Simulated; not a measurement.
# CrO2H, r2SCAN +U with spin-orbit coupling: a self-consistent calculation at fixed positions

Program: an electronic-structure code (development build), plane waves with its own PAW datasets. The cell matches entry 9012135 of the Crystallography Open Database, at 1.023 times its volume per atom.

## Input

Lengths are in Å, energies in eV and positions fractional. Keys for the starting density, mixing and convergence are left out.

```yaml
crystal:
  lattice:
    - [3.001593, 0.0, 0.0]
    - [-1.500796, 2.599456, 0.0]
    - [-1.500796, 0.866482, 4.490469]
  atoms:
    - { symbol: Cr, position: [0.0, 0.0, 0.0], spin: 3, spin_axis: [-0.3118, 0.18002, 0.93294] }
    - { symbol: O, position: [0.6075, 0.3925, 0.8225] }
    - { symbol: O, position: [0.4246, 0.5754, 0.2738] }
    - { symbol: H, position: [0.4903, 0.5097, 0.4709] }
kpoints:
  mp_grid: { grid: [7, 7, 4], shift: [0.0, 0.0, 0.0] }
magnetization:
  noncollinear: true
  spin_orbit: true
scf:
  occupations: { method: gaussian, width: 0.0258 }
hamiltonian:
  pseudopotentials: { kind: paw_fr }
  xc: r2scan
  hubbard:
    projectors: all-electron-ortho-atomic
    sites: [{ species: Cr, l: d, u_eff: 6.05 }]
basis:
  ecutwfc: 500
```

## Result

- Free energy: -4533.5080 eV per cell, -1133.3770 eV per atom (its zero depends on the PAW datasets)
- Energy extrapolated to zero smearing: -4533.5080 eV per cell
- Valence electrons: 27
- k-points at the start of the run: 196
- Spin: spinor wavefunctions
- Total spin moment of the cell: about (-0.9, 0.5, 2.8) μB

Electrons near each atom are the smooth valence density's integral over a sphere (radii in Å: Cr 1.40, O 0.95, H 0.66). The spheres may overlap, only waves up to 11 Å⁻¹ are summed, and the values aren't ionic charges. The spin moments are the program's own, under a smooth weight round each atom that overlaps its neighbours', so an atom can show some of a neighbour's spin and they needn't add up to the total.

| Atom | Electrons | Spin moment (x, y, z), μB |
|---|---|---|
| Cr 1 | 13.95 | -0.84, 0.49, 2.53 |
| O 2 | 5.89 | -0.15, 0.08, 0.44 |
| O 3 | 6.02 | -0.06, 0.04, 0.18 |
| H 4 | 1.32 | 0.00, 0.00, 0.01 |

Eigenvalues of the Hubbard occupation matrices (spin and orbital together):

- Cr 1 3d: 0.06 0.07 0.07 0.20 0.20 0.29 0.30 0.98 0.98 0.99

Long-wave Fourier components of the smooth valence density, as the integral over the cell of the density times exp(-iG·r), in electrons:

| h k l | d, Å | Re | Im |
|---|---|---|---|
| 0 0 1 | 4.490 | 12.1 | -0.64 |
| 0 1 0 | 2.552 | 1.05 | -0.69 |
| 1 0 0 | 2.552 | 1.05 | 0.69 |
| 1 -1 -1 | 2.552 | 1.05 | -0.69 |
| 1 0 -1 | 2.425 | 11.4 | 0.61 |
| 1 -1 0 | 2.425 | 11.4 | -0.61 |
| 0 1 1 | 2.425 | 11.4 | -0.61 |
| 0 0 2 | 2.245 | 2.14 | 4.03 |
| 0 1 -1 | 2.058 | 3.24 | -1.81 |
| 1 0 1 | 2.058 | 3.24 | 1.81 |
| 1 -1 -2 | 2.058 | 3.24 | -1.81 |
| 1 0 -2 | 1.871 | 10.6 | 2.74 |
| 1 -1 1 | 1.871 | 10.6 | -2.74 |
| 0 1 2 | 1.871 | 10.6 | -2.74 |

This state isn't known to be the ground state.
